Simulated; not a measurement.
# I4Ge2Tl2, PBE: a self-consistent calculation at fixed positions

Program: an electronic-structure code (development build), plane waves with its own PAW datasets. The cell is a known structure type with other elements put in, at an estimated volume. It was generated, and needn't be a real material.

## Input

Lengths are in Å, energies in eV and positions fractional. Keys for the starting density, mixing and convergence are left out.

```yaml
crystal:
  lattice:
    - [-4.177547, 4.177547, 3.836932]
    - [4.177547, -4.177547, 3.836932]
    - [4.177547, 4.177547, -3.836932]
  atoms:
    - { symbol: I, position: [0.682, 0.182, 0.864] }
    - { symbol: I, position: [0.182, 0.318, 0.5] }
    - { symbol: I, position: [0.318, 0.818, 0.136] }
    - { symbol: I, position: [0.818, 0.682, 0.5] }
    - { symbol: Ge, position: [0.25, 0.25, 0.0] }
    - { symbol: Ge, position: [0.75, 0.75, 0.0] }
    - { symbol: Tl, position: [0.25, 0.75, 0.5] }
    - { symbol: Tl, position: [0.75, 0.25, 0.5] }
kpoints:
  mp_grid: { grid: [3, 3, 3], shift: [0.5, 0.5, 0.5] }
magnetization:
  spin_polarized: false
scf:
  occupations: { method: fermi_dirac }
  lower_state_search: "off"
hamiltonian:
  pseudopotentials: { kind: paw }
  xc: pbe
basis:
  ecutwfc: 420
```

## Result

- Free energy: -61526.9112 eV per cell, -7690.8639 eV per atom (its zero depends on the PAW datasets)
- Energy extrapolated to zero smearing: -61526.8003 eV per cell
- Valence electrons: 122
- k-points at the start of the run: 6
- Spin: not polarised

Electrons near each atom are the smooth valence density's integral over a sphere (radii in Å: I 1.40, Ge 1.40, Tl 1.40). The spheres may overlap, only waves up to 11 Å⁻¹ are summed, and the values aren't ionic charges.

| Atom | Electrons |
|---|---|
| I 1 | 15.09 |
| I 2 | 15.09 |
| I 3 | 15.09 |
| I 4 | 15.09 |
| Ge 5 | 12.27 |
| Ge 6 | 12.27 |
| Tl 7 | 11.39 |
| Tl 8 | 11.39 |

Long-wave Fourier components of the smooth valence density, as its integral over the cell times exp(-iG·r), in electrons:

| h k l | d, Å | Re | Im |
|---|---|---|---|
| 0 0 1 | 5.908 | -6.82 | 0.00 |
| 1 -1 0 | 5.908 | -6.82 | 0.00 |
| 1 -1 -1 | 4.178 | 7.11 | 0.00 |
| 1 -1 1 | 4.178 | 7.11 | 0.00 |
| 1 1 -1 | 3.837 | 9.78 | 0.00 |
| 2 -1 0 | 3.359 | 30.4 | 0.00 |
| 2 -1 -1 | 3.359 | -30.4 | 0.00 |
| 0 1 1 | 3.359 | 30.4 | 0.00 |
| 0 1 -2 | 3.359 | -30.4 | 0.00 |
| 1 0 1 | 3.359 | -30.4 | 0.00 |
| 1 0 -2 | 3.359 | 30.4 | 0.00 |
| 1 -2 0 | 3.359 | -30.4 | 0.00 |
| 1 -2 1 | 3.359 | 30.4 | 0.00 |
| 1 1 -2 | 3.218 | -12.2 | 0.00 |

This state isn't known to be the ground state.
